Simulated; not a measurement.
# Si8As8Ta8, a composed functional: a self-consistent calculation at fixed positions

Program: an electronic-structure code (development build), plane waves with its own PAW datasets. The cell is strained, with displaced atoms. It was generated, and needn't be a real material.

## Input

Lengths are in Å, energies in eV and positions fractional. Keys for the starting density, mixing and convergence are left out.

```yaml
crystal:
  lattice:
    - [7.166285, 3.583111, -0.000168]
    - [-1.9e-05, 7.166259, -7.7e-05]
    - [-0.000145, -8.7e-05, 8.04592]
  atoms:
    - { symbol: Si, position: [0.014382, 0.984901, 0.006704] }
    - { symbol: Si, position: [0.006228, 0.49101, 0.992209] }
    - { symbol: Si, position: [0.498806, 0.251378, 0.985202] }
    - { symbol: Si, position: [0.517409, 0.739024, 0.004274] }
    - { symbol: Si, position: [0.240055, 0.150331, 0.992878] }
    - { symbol: Si, position: [0.263562, 0.620854, 0.003038] }
    - { symbol: Si, position: [0.754106, 0.386162, 0.001668] }
    - { symbol: Si, position: [0.742364, 0.881138, 0.007551] }
    - { symbol: As, position: [0.2454, 0.389879, 0.589691] }
    - { symbol: As, position: [0.247844, 0.866443, 0.609787] }
    - { symbol: As, position: [0.751623, 0.134619, 0.612758] }
    - { symbol: As, position: [0.751571, 0.606566, 0.598524] }
    - { symbol: As, position: [0.992542, 0.253045, 0.378962] }
    - { symbol: As, position: [0.001558, 0.742658, 0.397866] }
    - { symbol: As, position: [0.501131, 0.010898, 0.398312] }
    - { symbol: As, position: [0.48822, 0.49392, 0.387139] }
    - { symbol: Ta, position: [0.243912, 0.382711, 0.250385] }
    - { symbol: Ta, position: [0.246076, 0.864603, 0.248673] }
    - { symbol: Ta, position: [0.748991, 0.121834, 0.251318] }
    - { symbol: Ta, position: [0.739715, 0.63099, 0.256313] }
    - { symbol: Ta, position: [0.000931, 0.235035, 0.749714] }
    - { symbol: Ta, position: [0.992828, 0.766245, 0.753523] }
    - { symbol: Ta, position: [0.495803, 0.99081, 0.751903] }
    - { symbol: Ta, position: [0.499913, 0.496479, 0.749327] }
kpoints:
  mp_grid: { grid: [3, 3, 3], shift: [0.0, 0.0, 0.5] }
magnetization:
  spin_polarized: false
scf:
  occupations: { method: fermi_dirac }
  lower_state_search: "off"
hamiltonian:
  pseudopotentials: { kind: paw }
  xc: { exchange: r2scan, correlation: pbe }
basis:
  ecutwfc: 500
```

## Result

- Free energy: -123574.0639 eV per cell, -5148.9193 eV per atom (its zero depends on the PAW datasets)
- Energy extrapolated to zero smearing: -123573.9553 eV per cell
- Valence electrons: 256
- k-points at the start of the run: 14
- Spin: not polarised

Electrons near each atom are the smooth valence density's integral over a sphere (radii in Å: Si 1.40, As 1.40, Ta 1.40). The spheres may overlap, only waves up to 11 Å⁻¹ are summed, and the values aren't ionic charges.

| Atom | Electrons |
|---|---|
| Si 1 | 3.73 |
| Si 2 | 3.72 |
| Si 3 | 3.72 |
| Si 4 | 3.78 |
| Si 5 | 3.75 |
| Si 6 | 3.76 |
| Si 7 | 3.70 |
| Si 8 | 3.71 |
| As 9 | 14.15 |
| As 10 | 14.25 |
| As 11 | 14.26 |
| As 12 | 14.18 |
| As 13 | 14.21 |
| As 14 | 14.23 |
| As 15 | 14.19 |
| As 16 | 14.26 |
| Ta 17 | 11.20 |
| Ta 18 | 11.13 |
| Ta 19 | 11.12 |
| Ta 20 | 11.15 |
| Ta 21 | 11.15 |
| Ta 22 | 11.11 |
| Ta 23 | 11.07 |
| Ta 24 | 11.18 |

Long-wave Fourier components of the smooth valence density, as its integral over the cell times exp(-iG·r), in electrons:

| h k l | d, Å | Re | Im |
|---|---|---|---|
| 0 0 1 | 8.046 | -61.5 | -1.72 |
| 1 0 0 | 7.166 | 0.65 | -0.35 |
| 0 1 0 | 6.410 | -2.92 | -0.22 |
| 1 1 0 | 6.410 | 4.78 | 2.12 |
| 1 0 -1 | 5.351 | 0.78 | 0.38 |
| 1 0 1 | 5.351 | -1.09 | 0.12 |
| 1 1 -1 | 5.013 | -2.66 | -5.59 |
| 0 1 -1 | 5.013 | 4.10 | -2.82 |
| 0 1 1 | 5.013 | 2.69 | 3.66 |
| 1 1 1 | 5.013 | 1.52 | 0.65 |
| 0 0 2 | 4.023 | -31.3 | 2.38 |
| 1 -1 0 | 3.975 | -1.56 | 1.56 |
| 2 1 0 | 3.975 | 5.21 | -2.44 |
| 2 0 0 | 3.583 | -0.12 | -0.05 |

This state isn't known to be the ground state.
